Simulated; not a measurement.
# La2Ni2O2Br2, BLYP: a self-consistent calculation at fixed positions

Program: an electronic-structure code (development build), plane waves with its own PAW datasets. The cell is a known structure type with other elements put in, then strained and with its atoms displaced. It was generated, and needn't be a real material.

## Input

Lengths are in Å, energies in eV and positions fractional. Keys for the starting density, mixing and convergence are left out.

```yaml
crystal:
  lattice:
    - [4.325379, 0.108535, -0.044311]
    - [0.108535, 4.296474, 0.015963]
    - [-0.088708, 0.031957, 8.883635]
  atoms:
    - { symbol: La, position: [0.325838, 0.220629, 0.177882] }
    - { symbol: La, position: [0.803129, 0.760812, 0.822221] }
    - { symbol: Ni, position: [0.77568, 0.224592, 0.502748] }
    - { symbol: Ni, position: [0.231957, 0.700484, 0.501875] }
    - { symbol: O, position: [0.69156, 0.238638, 0.024508] }
    - { symbol: O, position: [0.255949, 0.740542, 0.989019] }
    - { symbol: Br, position: [0.267968, 0.267953, 0.635105] }
    - { symbol: Br, position: [0.737447, 0.746879, 0.38138] }
kpoints:
  mp_grid: { grid: [4, 4, 2], shift: [0.0, 0.5, 0.0] }
magnetization:
  spin_polarized: false
scf:
  occupations: { method: fermi_dirac, width: 0.0211 }
  lower_state_search: "off"
hamiltonian:
  pseudopotentials: { kind: paw }
  xc: blyp
basis:
  ecutwfc: 420
```

## Result

- Free energy: -30968.8929 eV per cell, -3871.1116 eV per atom (its zero depends on the PAW datasets)
- Energy extrapolated to zero smearing: -30968.8929 eV per cell
- Valence electrons: 84
- k-points at the start of the run: 16
- Spin: not polarised

Electrons near each atom are the smooth valence density's integral over a sphere (radii in Å: La 1.40, Ni 1.38, O 0.95, Br 1.40). The spheres may overlap, only waves up to 11 Å⁻¹ are summed, and the values aren't ionic charges.

| Atom | Electrons |
|---|---|
| La 1 | 8.25 |
| La 2 | 8.07 |
| Ni 3 | 17.71 |
| Ni 4 | 17.83 |
| O 5 | 5.61 |
| O 6 | 5.55 |
| Br 7 | 6.37 |
| Br 8 | 6.35 |

Long-wave Fourier components of the smooth valence density, as its integral over the cell times exp(-iG·r), in electrons:

| h k l | d, Å | Re | Im |
|---|---|---|---|
| 0 0 1 | 8.882 | -23.4 | 0.44 |
| 0 0 2 | 4.441 | 33.9 | -1.85 |
| 1 0 0 | 4.321 | 0.41 | -0.16 |
| 0 1 0 | 4.292 | -1.21 | -0.45 |
| 1 0 -1 | 3.917 | -3.47 | -4.80 |
| 0 1 1 | 3.877 | -2.19 | -0.68 |
| 1 0 1 | 3.854 | -8.49 | 3.76 |
| 0 1 -1 | 3.853 | 8.69 | 1.32 |
| 1 0 -2 | 3.129 | 12.4 | -3.18 |
| 1 1 0 | 3.125 | 21.5 | 11.3 |
| 0 1 2 | 3.099 | -17.4 | 0.05 |
| 0 1 -2 | 3.074 | 11.9 | 0.55 |
| 1 0 2 | 3.066 | -7.19 | 2.91 |
| 1 -1 0 | 2.971 | -22.6 | 2.81 |

This state isn't known to be the ground state.
